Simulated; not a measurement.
# C, LDA: a self-consistent calculation at fixed positions

Program: an electronic-structure code (development build), plane waves with its own PAW datasets. The system is an isolated atom, molecule or cluster in a periodic box.

## Input

Lengths are in Å, energies in eV and positions fractional. Keys for the starting density, mixing and convergence are left out.

```yaml
crystal:
  lattice:
    - [8.714269, 0.0, 0.0]
    - [0.0, 11.471997, 0.0]
    - [0.0, 0.0, 11.011943]
  atoms:
    - { symbol: C, position: [0.109362, 0.01943, 0.020921] }
kpoints:
  mp_grid: { grid: [1, 1, 1], shift: [0.0, 0.0, 0.0] }
magnetization:
  spin_polarized: false
scf:
  occupations: { method: fermi_dirac }
  lower_state_search: "off"
hamiltonian:
  pseudopotentials: { kind: paw }
  xc: lda
basis:
  ecutwfc: 420
```

## Result

- Free energy: -233.2259 eV per cell, -233.2259 eV per atom (its zero depends on the PAW datasets)
- Energy extrapolated to zero smearing: -233.0349 eV per cell
- Valence electrons: 4
- k-points at the start of the run: 1
- Spin: not polarised

Electrons near each atom are the smooth valence density's integral over a sphere (radii in Å: C 1.06). The spheres may overlap, only waves up to 11 Å⁻¹ are summed, and the values aren't ionic charges.

| Atom | Electrons |
|---|---|
| C 1 | 2.85 |

Long-wave Fourier components of the smooth valence density, as its integral over the cell times exp(-iG·r), in electrons:

| h k l | d, Å | Re | Im |
|---|---|---|---|
| 0 1 0 | 11.472 | 3.78 | -0.46 |
| 0 0 1 | 11.012 | 3.75 | -0.50 |
| 1 0 0 | 8.714 | 2.84 | -2.33 |
| 0 1 1 | 7.944 | 3.49 | -0.90 |
| 0 1 -1 | 7.944 | 3.61 | 0.03 |
| 1 1 0 | 6.939 | 2.41 | -2.53 |
| 1 -1 0 | 6.939 | 2.95 | -1.87 |
| 1 0 1 | 6.833 | 2.38 | -2.54 |
| 1 0 -1 | 6.833 | 2.96 | -1.84 |
| 1 1 1 | 5.871 | 1.96 | -2.68 |
| 1 1 -1 | 5.871 | 2.59 | -2.08 |
| 1 -1 1 | 5.871 | 2.55 | -2.13 |
| 1 -1 -1 | 5.871 | 3.01 | -1.39 |
| 0 2 0 | 5.736 | 3.20 | -0.80 |

This state isn't known to be the ground state.
